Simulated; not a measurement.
# Zn2SrSb2, PBE: a self-consistent calculation at fixed positions

Program: an electronic-structure code (development build), plane waves with its own PAW datasets. The cell is strained, with displaced atoms. It was generated, and needn't be a real material.

## Input

Lengths are in Å, energies in eV and positions fractional. Keys for the starting density, mixing and convergence are left out.

```yaml
crystal:
  lattice:
    - [2.196609, 3.698641, -0.030395]
    - [-2.203617, 3.702687, -0.121894]
    - [0.156892, -0.150761, 7.493602]
  atoms:
    - { symbol: Zn, position: [0.375688, 0.298939, 0.631915] }
    - { symbol: Zn, position: [0.705967, 0.685161, 0.395827] }
    - { symbol: Sr, position: [0.991211, 0.037582, 0.010769] }
    - { symbol: Sb, position: [0.299402, 0.349546, 0.28389] }
    - { symbol: Sb, position: [0.695672, 0.626775, 0.723532] }
kpoints:
  mp_grid: { grid: [5, 5, 3], shift: [0.0, 0.0, 0.0] }
magnetization:
  spin_polarized: false
scf:
  occupations: { method: gaussian, width: 0.0296 }
  lower_state_search: "off"
hamiltonian:
  pseudopotentials: { kind: paw }
  xc: pbe
basis:
  ecutwfc: 420
```

## Result

- Free energy: -23152.6228 eV per cell, -4630.5246 eV per atom (its zero depends on the PAW datasets)
- Energy extrapolated to zero smearing: -23152.6226 eV per cell
- Valence electrons: 64
- k-points at the start of the run: 38
- Spin: not polarised

Electrons near each atom are the smooth valence density's integral over a sphere (radii in Å: Zn 1.40, Sr 1.40, Sb 1.40). The spheres may overlap, only waves up to 11 Å⁻¹ are summed, and the values aren't ionic charges.

| Atom | Electrons |
|---|---|
| Zn 1 | 11.44 |
| Zn 2 | 11.49 |
| Sr 3 | 8.10 |
| Sb 4 | 13.41 |
| Sb 5 | 13.44 |

Long-wave Fourier components of the smooth valence density, as its integral over the cell times exp(-iG·r), in electrons:

| h k l | d, Å | Re | Im |
|---|---|---|---|
| 0 0 1 | 7.484 | -13.1 | 0.96 |
| 0 1 0 | 3.781 | -14.5 | -2.73 |
| 1 0 0 | 3.779 | -10.2 | 2.62 |
| 0 0 2 | 3.742 | -12.2 | -0.15 |
| 1 1 0 | 3.698 | -16.6 | 0.38 |
| 0 1 -1 | 3.454 | 15.9 | -0.14 |
| 1 0 1 | 3.394 | 4.25 | -5.72 |
| 1 1 -1 | 3.370 | 8.30 | -4.34 |
| 1 0 -1 | 3.353 | 20.8 | 2.01 |
| 0 1 1 | 3.300 | 8.52 | -2.76 |
| 1 1 1 | 3.263 | 21.7 | 0.26 |
| 0 1 -2 | 2.738 | 23.4 | 3.45 |
| 1 1 -2 | 2.686 | 3.68 | 2.01 |
| 1 0 2 | 2.679 | 1.46 | 5.34 |

This state isn't known to be the ground state.
